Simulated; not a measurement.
# FeS2Li, r2SCAN: a self-consistent calculation at fixed positions

Program: an electronic-structure code (development build), plane waves with its own PAW datasets. The cell is a known structure type with other elements put in, at an estimated volume. It was generated, and needn't be a real material.

## Input

Lengths are in Å, energies in eV and positions fractional. Keys for the starting density, mixing and convergence are left out.

```yaml
crystal:
  lattice:
    - [1.73225889, 3.00035706, 0.0]
    - [-1.73225889, 3.00035706, 0.0]
    - [0.0, 0.0, 6.03483802]
  atoms:
    - { symbol: Fe, position: [0.0, 0.0, 0.0] }
    - { symbol: S, position: [0.3333, 0.3334, 0.2247] }
    - { symbol: S, position: [0.6667, 0.6666, 0.7753] }
    - { symbol: Li, position: [0.0, 0.0, 0.5] }
kpoints:
  mp_grid: { grid: [6, 6, 3], shift: [0.0, 0.0, 0.5] }
magnetization:
  spin_polarized: false
scf:
  occupations: { method: fermi_dirac }
  lower_state_search: "off"
hamiltonian:
  pseudopotentials: { kind: paw }
  xc: r2scan
basis:
  ecutwfc: 500
```

## Result

- Free energy: -6505.2248 eV per cell, -1626.3062 eV per atom (its zero depends on the PAW datasets)
- Energy extrapolated to zero smearing: -6505.1332 eV per cell
- Valence electrons: 31
- k-points at the start of the run: 34
- Spin: not polarised

Electrons near each atom are the smooth valence density's integral over a sphere (radii in Å: Fe 1.40, S 1.32, Li 1.40). The spheres may overlap, only waves up to 11 Å⁻¹ are summed, and the values aren't ionic charges.

| Atom | Electrons |
|---|---|
| Fe 1 | 15.62 |
| S 2 | 5.36 |
| S 3 | 5.36 |
| Li 4 | 2.70 |

Long-wave Fourier components of the smooth valence density, as its integral over the cell times exp(-iG·r), in electrons:

| h k l | d, Å | Re | Im |
|---|---|---|---|
| 0 0 1 | 6.035 | 13.6 | 0.00 |
| 0 0 2 | 3.017 | 8.22 | 0.00 |
| 0 1 0 | 3.000 | 10.6 | 0.00 |
| 1 1 0 | 3.000 | 10.6 | 0.00 |
| 1 0 0 | 3.000 | 10.6 | 0.00 |
| 0 1 1 | 2.687 | 4.98 | 0.00 |
| 0 1 -1 | 2.687 | 12.2 | 0.00 |
| 1 1 1 | 2.687 | 12.2 | 0.00 |
| 1 1 -1 | 2.687 | 4.98 | 0.00 |
| 1 0 1 | 2.687 | 4.98 | 0.00 |
| 1 0 -1 | 2.687 | 12.2 | 0.00 |
| 0 1 2 | 2.128 | 10.8 | 0.00 |
| 0 1 -2 | 2.128 | 11.9 | 0.00 |
| 1 1 2 | 2.128 | 11.9 | 0.00 |

This state isn't known to be the ground state.
